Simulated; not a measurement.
# LaBAl2Ru2, PBEsol +U with spin-orbit coupling: a self-consistent calculation at fixed positions

Program: an electronic-structure code (development build), plane waves with its own PAW datasets. The cell is strained, with displaced atoms. It was generated, and needn't be a real material.

## Input

Lengths are in Å, energies in eV and positions fractional. Keys for the starting density, mixing and convergence are left out.

```yaml
crystal:
  lattice:
    - [4.153369, -0.061645, -0.028269]
    - [-0.061645, 4.244663, 0.035397]
    - [-0.038009, 0.047593, 5.629222]
  atoms:
    - { symbol: La, position: [0.964097, 0.971538, 0.483869] }
    - { symbol: B, position: [0.026131, 0.031728, 0.005778] }
    - { symbol: Al, position: [0.503071, 0.492266, 0.238696] }
    - { symbol: Al, position: [0.552343, 0.558605, 0.747005] }
    - { symbol: Ru, position: [0.011002, 0.538423, 0.977952] }
    - { symbol: Ru, position: [0.482398, 0.001604, 0.962016] }
kpoints:
  mp_grid: { grid: [4, 4, 3], shift: [0.0, 0.0, 0.5] }
magnetization:
  noncollinear: true
  spin_orbit: true
scf:
  occupations: { method: fermi_dirac }
hamiltonian:
  pseudopotentials: { kind: paw_fr }
  xc: pbesol
  hubbard:
    projectors: all-electron-ortho-atomic
    sites: [{ species: La, l: f, u_eff: 4.45 }]
basis:
  ecutwfc: 420
```

## Result

- Free energy: -19006.4143 eV per cell, -3167.7357 eV per atom (its zero depends on the PAW datasets)
- Energy extrapolated to zero smearing: -19006.3710 eV per cell
- Valence electrons: 52
- k-points at the start of the run: 26
- Spin: spinor wavefunctions, with every site's spin moment under 0.01 μB

Electrons near each atom are the smooth valence density's integral over a sphere (radii in Å: La 1.40, B 1.15, Al 1.40, Ru 1.40). The spheres may overlap, only waves up to 11 Å⁻¹ are summed, and the values aren't ionic charges.

| Atom | Electrons |
|---|---|
| La 1 | 8.25 |
| B 2 | 3.21 |
| Al 3 | 2.33 |
| Al 4 | 2.77 |
| Ru 5 | 15.56 |
| Ru 6 | 15.61 |

Eigenvalues of the Hubbard occupation matrices (spin and orbital together):

- La 1 4f: 0.00 0.00 0.00 0.00 0.01 0.01 0.01 0.01 0.01 0.01 0.01 0.01 0.01 0.01

Long-wave Fourier components of the smooth valence density, as its integral over the cell times exp(-iG·r), in electrons:

| h k l | d, Å | Re | Im |
|---|---|---|---|
| 0 0 1 | 5.628 | 21.6 | 4.31 |
| 0 1 0 | 4.243 | 5.98 | 4.04 |
| 1 0 0 | 4.152 | 5.53 | -0.64 |
| 0 1 1 | 3.415 | -3.73 | 1.88 |
| 1 0 -1 | 3.362 | -3.10 | -1.68 |
| 0 1 -1 | 3.361 | -2.46 | 0.65 |
| 1 0 1 | 3.320 | -2.57 | -4.73 |
| 1 -1 0 | 3.012 | -12.8 | -2.67 |
| 1 1 0 | 2.925 | -12.9 | 2.54 |
| 0 0 2 | 2.814 | 20.6 | 7.18 |
| 1 -1 -1 | 2.679 | -19.2 | 0.91 |
| 1 -1 1 | 2.632 | -17.9 | -6.03 |
| 1 1 1 | 2.598 | -17.5 | -3.27 |
| 1 1 -1 | 2.593 | -17.7 | 3.57 |

This state isn't known to be the ground state.
